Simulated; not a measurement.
# F6IYK2, PBE: a self-consistent calculation at fixed positions

Program: an electronic-structure code (development build), plane waves with its own PAW datasets. The cell is a known structure type with other elements put in, at an estimated volume. It was generated, and needn't be a real material.

## Input

Lengths are in Å, energies in eV and positions fractional. Keys for the starting density, mixing and convergence are left out.

```yaml
crystal:
  lattice:
    - [0.0, 4.582072, 4.582072]
    - [4.582072, 0.0, 4.582072]
    - [4.582072, 4.582072, 0.0]
  atoms:
    - { symbol: F, position: [0.756, 0.244, 0.244] }
    - { symbol: F, position: [0.244, 0.756, 0.244] }
    - { symbol: F, position: [0.244, 0.756, 0.756] }
    - { symbol: F, position: [0.756, 0.244, 0.756] }
    - { symbol: F, position: [0.244, 0.244, 0.756] }
    - { symbol: F, position: [0.756, 0.756, 0.244] }
    - { symbol: I, position: [0.5, 0.5, 0.5] }
    - { symbol: "Y", position: [0.0, 0.0, 0.0] }
    - { symbol: K, position: [0.25, 0.25, 0.25] }
    - { symbol: K, position: [0.75, 0.75, 0.75] }
kpoints:
  mp_grid: { grid: [4, 4, 4], shift: [0.0, 0.0, 0.0] }
magnetization:
  spin_polarized: false
scf:
  occupations: { method: fermi_dirac, width: 0.0516 }
  lower_state_search: "off"
hamiltonian:
  pseudopotentials: { kind: paw }
  xc: pbe
basis:
  ecutwfc: 420
```

## Result

- Free energy: -19294.0952 eV per cell, -1929.4095 eV per atom (its zero depends on the PAW datasets)
- Energy extrapolated to zero smearing: -19294.0437 eV per cell
- Valence electrons: 88
- k-points at the start of the run: 8
- Spin: not polarised

Electrons near each atom are the smooth valence density's integral over a sphere (radii in Å: F 0.96, I 1.40, Y 1.40, K 1.40). The spheres may overlap, only waves up to 11 Å⁻¹ are summed, and the values aren't ionic charges.

| Atom | Electrons |
|---|---|
| F 1 | 6.70 |
| F 2 | 6.70 |
| F 3 | 6.70 |
| F 4 | 6.70 |
| F 5 | 6.70 |
| F 6 | 6.70 |
| I 7 | 15.04 |
| Y 8 | 8.96 |
| K 9 | 7.78 |
| K 10 | 7.78 |

Long-wave Fourier components of the smooth valence density, as its integral over the cell times exp(-iG·r), in electrons:

| h k l | d, Å | Re | Im |
|---|---|---|---|
| 0 0 1 | 5.291 | -4.42 | 0.00 |
| 0 1 0 | 5.291 | -4.42 | 0.00 |
| 1 0 0 | 5.291 | -4.42 | 0.00 |
| 1 1 1 | 5.291 | -4.42 | 0.00 |
| 0 1 1 | 4.582 | 20.2 | 0.00 |
| 1 0 1 | 4.582 | 20.2 | 0.00 |
| 1 1 0 | 4.582 | 20.2 | 0.00 |
| 0 1 -1 | 3.240 | 15.8 | 0.00 |
| 1 0 -1 | 3.240 | 15.8 | 0.00 |
| 1 1 2 | 3.240 | 15.8 | 0.00 |
| 1 2 1 | 3.240 | 15.8 | 0.00 |
| 1 -1 0 | 3.240 | 15.8 | 0.00 |
| 2 1 1 | 3.240 | 15.8 | 0.00 |
| 0 1 2 | 2.763 | -4.95 | 0.00 |

This state isn't known to be the ground state.
